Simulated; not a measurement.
# Tb2Pd4Al4, PBE: a self-consistent calculation at fixed positions

Program: an electronic-structure code (development build), plane waves with its own PAW datasets. The cell is a known structure type with other elements put in, then strained and with its atoms displaced. It was generated, and needn't be a real material.

## Input

Lengths are in Å, energies in eV and positions fractional. Keys for the starting density, mixing and convergence are left out.

```yaml
crystal:
  lattice:
    - [4.41937, 0.019853, -0.055162]
    - [0.019853, 4.376331, 0.023717]
    - [-0.123824, 0.053239, 9.880986]
  atoms:
    - { symbol: Tb, position: [0.191234, 0.256993, 0.742224] }
    - { symbol: Tb, position: [0.722405, 0.798076, 0.231341] }
    - { symbol: Pd, position: [0.293363, 0.292929, 0.135047] }
    - { symbol: Pd, position: [0.717889, 0.713858, 0.885522] }
    - { symbol: Pd, position: [0.727455, 0.232603, 0.510141] }
    - { symbol: Pd, position: [0.241774, 0.744383, 0.5002] }
    - { symbol: Al, position: [0.236174, 0.208593, 0.379469] }
    - { symbol: Al, position: [0.756856, 0.768916, 0.620297] }
    - { symbol: Al, position: [0.770625, 0.308142, 0.973105] }
    - { symbol: Al, position: [0.22649, 0.67697, 0.987377] }
kpoints:
  mp_grid: { grid: [4, 4, 2], shift: [0.0, 0.0, 0.0] }
magnetization:
  spin_polarized: false
scf:
  occupations: { method: fermi_dirac }
  lower_state_search: "off"
hamiltonian:
  pseudopotentials: { kind: paw }
  xc: pbe
basis:
  ecutwfc: 420
```

## Result

- Free energy: -49924.3063 eV per cell, -4992.4306 eV per atom (its zero depends on the PAW datasets)
- Energy extrapolated to zero smearing: -49923.4103 eV per cell
- Valence electrons: 122
- k-points at the start of the run: 20
- Spin: not polarised

Electrons near each atom are the smooth valence density's integral over a sphere (radii in Å: Tb 1.40, Pd 1.40, Al 1.40). The spheres may overlap, only waves up to 11 Å⁻¹ are summed, and the values aren't ionic charges.

| Atom | Electrons |
|---|---|
| Tb 1 | 16.84 |
| Tb 2 | 16.79 |
| Pd 3 | 17.50 |
| Pd 4 | 17.74 |
| Pd 5 | 17.46 |
| Pd 6 | 17.44 |
| Al 7 | 2.40 |
| Al 8 | 2.45 |
| Al 9 | 3.02 |
| Al 10 | 2.58 |

Long-wave Fourier components of the smooth valence density, as its integral over the cell times exp(-iG·r), in electrons:

| h k l | d, Å | Re | Im |
|---|---|---|---|
| 0 0 1 | 9.878 | -7.49 | 0.29 |
| 0 0 2 | 4.939 | 3.58 | -6.24 |
| 1 0 0 | 4.418 | -4.81 | 0.87 |
| 0 1 0 | 4.376 | -3.05 | -0.44 |
| 1 0 -1 | 4.071 | -8.58 | -4.59 |
| 0 1 1 | 4.017 | 0.69 | -0.77 |
| 1 0 1 | 3.996 | 1.22 | 12.1 |
| 0 1 -1 | 3.985 | -14.2 | 7.60 |
| 1 0 -2 | 3.335 | 16.4 | 1.32 |
| 0 1 2 | 3.293 | -25.1 | 3.62 |
| 0 0 3 | 3.293 | -42.2 | 5.80 |
| 0 1 -2 | 3.258 | 19.7 | 4.67 |
| 1 0 2 | 3.253 | -22.5 | 3.76 |
| 1 1 0 | 3.124 | -21.0 | 2.88 |

This state isn't known to be the ground state.
